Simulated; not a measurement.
# Ir2BaO6, a composed functional: a self-consistent calculation at fixed positions

Program: an electronic-structure code (development build), plane waves with its own PAW datasets. The cell is a crystal's, with a point defect. It was generated, and needn't be a real material.

## Input

Lengths are in Å, energies in eV and positions fractional. Keys for the starting density, mixing and convergence are left out.

```yaml
crystal:
  lattice:
    - [8.355341, 0.030847, 0.217223]
    - [0.015423, 4.079622, 0.012247]
    - [0.108611, 0.012247, 4.224707]
  atoms:
    - { symbol: Ir, position: [0.00467, 0.00162, 0.987506] }
    - { symbol: Ir, position: [0.496045, 0.003106, 0.002744] }
    - { symbol: Ba, position: [0.749718, 0.498856, 0.517109] }
    - { symbol: O, position: [0.245875, 0.986186, 0.015325] }
    - { symbol: O, position: [0.74695, 0.986605, 0.9999] }
    - { symbol: O, position: [0.99259, 0.490295, 0.005676] }
    - { symbol: O, position: [0.503344, 0.493654, 0.9977] }
    - { symbol: O, position: [0.000174, 0.010093, 0.505274] }
    - { symbol: O, position: [0.502966, 0.990606, 0.505381] }
kpoints:
  mp_grid: { grid: [2, 5, 4], shift: [0.5, 0.0, 0.5] }
magnetization:
  spin_polarized: false
scf:
  occupations: { method: methfessel_paxton, width: 0.0787 }
  lower_state_search: "off"
hamiltonian:
  pseudopotentials: { kind: paw }
  xc: { exchange: { b88: 0.87, rpw86: 0.13 }, correlation: pbe }
basis:
  ecutwfc: 420
```

## Result

- Free energy: -33344.4384 eV per cell, -3704.9376 eV per atom (its zero depends on the PAW datasets)
- Energy extrapolated to zero smearing: -33344.4368 eV per cell
- Valence electrons: 80
- k-points at the start of the run: 20
- Spin: not polarised

Electrons near each atom are the smooth valence density's integral over a sphere (radii in Å: Ir 1.40, Ba 1.40, O 0.95). The spheres may overlap, only waves up to 11 Å⁻¹ are summed, and the values aren't ionic charges.

| Atom | Electrons |
|---|---|
| Ir 1 | 15.82 |
| Ir 2 | 15.79 |
| Ba 3 | 7.37 |
| O 4 | 5.48 |
| O 5 | 5.60 |
| O 6 | 5.59 |
| O 7 | 5.58 |
| O 8 | 5.54 |
| O 9 | 5.54 |

Long-wave Fourier components of the smooth valence density, as its integral over the cell times exp(-iG·r), in electrons:

| h k l | d, Å | Re | Im |
|---|---|---|---|
| 1 0 0 | 8.347 | 0.02 | 8.01 |
| 0 0 1 | 4.220 | 29.5 | 1.11 |
| 2 0 0 | 4.173 | 29.4 | -0.54 |
| 0 1 0 | 4.080 | 29.2 | -0.06 |
| 1 0 1 | 3.847 | -1.00 | -4.34 |
| 1 0 -1 | 3.690 | 0.96 | -5.73 |
| 1 1 0 | 3.676 | 0.08 | -6.04 |
| 1 -1 0 | 3.655 | -0.01 | -4.79 |
| 2 0 1 | 3.047 | 14.2 | 0.80 |
| 0 1 1 | 2.942 | 13.4 | 0.27 |
| 2 1 0 | 2.928 | 13.5 | -2.36 |
| 0 1 -1 | 2.925 | 13.2 | -0.17 |
| 2 -1 0 | 2.907 | 13.3 | 0.61 |
| 2 0 -1 | 2.894 | 13.0 | -0.93 |

This state isn't known to be the ground state.
